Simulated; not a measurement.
# Tl6As2S6, PBE: a self-consistent calculation at fixed positions

Program: an electronic-structure code (development build), plane waves with its own PAW datasets. The cell is a slab in vacuum. It was generated, and needn't be a real material.

## Input

Lengths are in Å, energies in eV and positions fractional. Keys for the starting density, mixing and convergence are left out.

```yaml
crystal:
  lattice:
    - [5.856512, 0.0, 0.0]
    - [-1.571954, -5.652287, 0.0]
    - [0.0, 0.0, 25.46853173]
  atoms:
    - { symbol: Tl, position: [0.50545, 0.913691, 0.33374519] }
    - { symbol: Tl, position: [0.153678, 0.541483, 0.54819242] }
    - { symbol: Tl, position: [0.69749, 0.696315, 0.47357739] }
    - { symbol: Tl, position: [0.303418, 0.349704, 0.66625481] }
    - { symbol: Tl, position: [0.941047, 0.568133, 0.33908453] }
    - { symbol: Tl, position: [0.515089, 0.158109, 0.54036482] }
    - { symbol: As, position: [0.173699, 0.236239, 0.43877708] }
    - { symbol: As, position: [0.834533, 0.86392, 0.64094069] }
    - { symbol: S, position: [0.82921, 0.195478, 0.42480884] }
    - { symbol: S, position: [0.45533, 0.801203, 0.64220257] }
    - { symbol: S, position: [0.337741, 0.318547, 0.36125262] }
    - { symbol: S, position: [0.941984, 0.932735, 0.5599011] }
    - { symbol: S, position: [0.201119, 0.805145, 0.43593706] }
    - { symbol: S, position: [0.802504, 0.444749, 0.63996904] }
kpoints:
  mp_grid: { grid: [3, 3, 1], shift: [0.0, 0.0, 0.0] }
magnetization:
  spin_polarized: false
scf:
  occupations: { method: cold, width: 0.0284 }
  lower_state_search: "off"
hamiltonian:
  pseudopotentials: { kind: paw }
  xc: pbe
efield:
  axis: 3
  dipole_correction: true
basis:
  ecutwfc: 420
```

## Result

- Free energy: -83791.6389 eV per cell, -5985.1171 eV per atom (its zero depends on the PAW datasets)
- Energy extrapolated to zero smearing: -83791.6389 eV per cell
- Valence electrons: 144
- k-points at the start of the run: 5
- Spin: not polarised

Electrons near each atom are the smooth valence density's integral over a sphere (radii in Å: Tl 1.40, As 1.40, S 1.32). The spheres may overlap, only waves up to 11 Å⁻¹ are summed, and the values aren't ionic charges.

| Atom | Electrons |
|---|---|
| Tl 1 | 11.16 |
| Tl 2 | 11.21 |
| Tl 3 | 11.21 |
| Tl 4 | 11.23 |
| Tl 5 | 11.16 |
| Tl 6 | 11.16 |
| As 7 | 14.41 |
| As 8 | 14.25 |
| S 9 | 5.54 |
| S 10 | 5.41 |
| S 11 | 5.34 |
| S 12 | 5.41 |
| S 13 | 5.18 |
| S 14 | 5.22 |

Long-wave Fourier components of the smooth valence density, as its integral over the cell times exp(-iG·r), in electrons:

| h k l | d, Å | Re | Im |
|---|---|---|---|
| 0 0 1 | 25.468 | -108 | 1.83 |
| 0 0 2 | 12.734 | 30.9 | -2.74 |
| 0 0 3 | 8.489 | 25.3 | 0.91 |
| 0 0 4 | 6.367 | -27.2 | 4.29 |
| 0 1 0 | 5.652 | -2.44 | 2.43 |
| 1 0 0 | 5.642 | 3.16 | -3.42 |
| 0 1 1 | 5.518 | 0.81 | -0.03 |
| 0 1 -1 | 5.518 | 1.33 | 0.56 |
| 1 0 1 | 5.509 | -7.19 | 3.37 |
| 1 0 -1 | 5.509 | -1.04 | 3.39 |
| 0 1 2 | 5.166 | 6.58 | -6.41 |
| 0 1 -2 | 5.166 | -4.21 | -4.88 |
| 1 0 2 | 5.159 | 11.9 | -2.46 |
| 1 0 -2 | 5.159 | -2.47 | -4.85 |

This state isn't known to be the ground state.
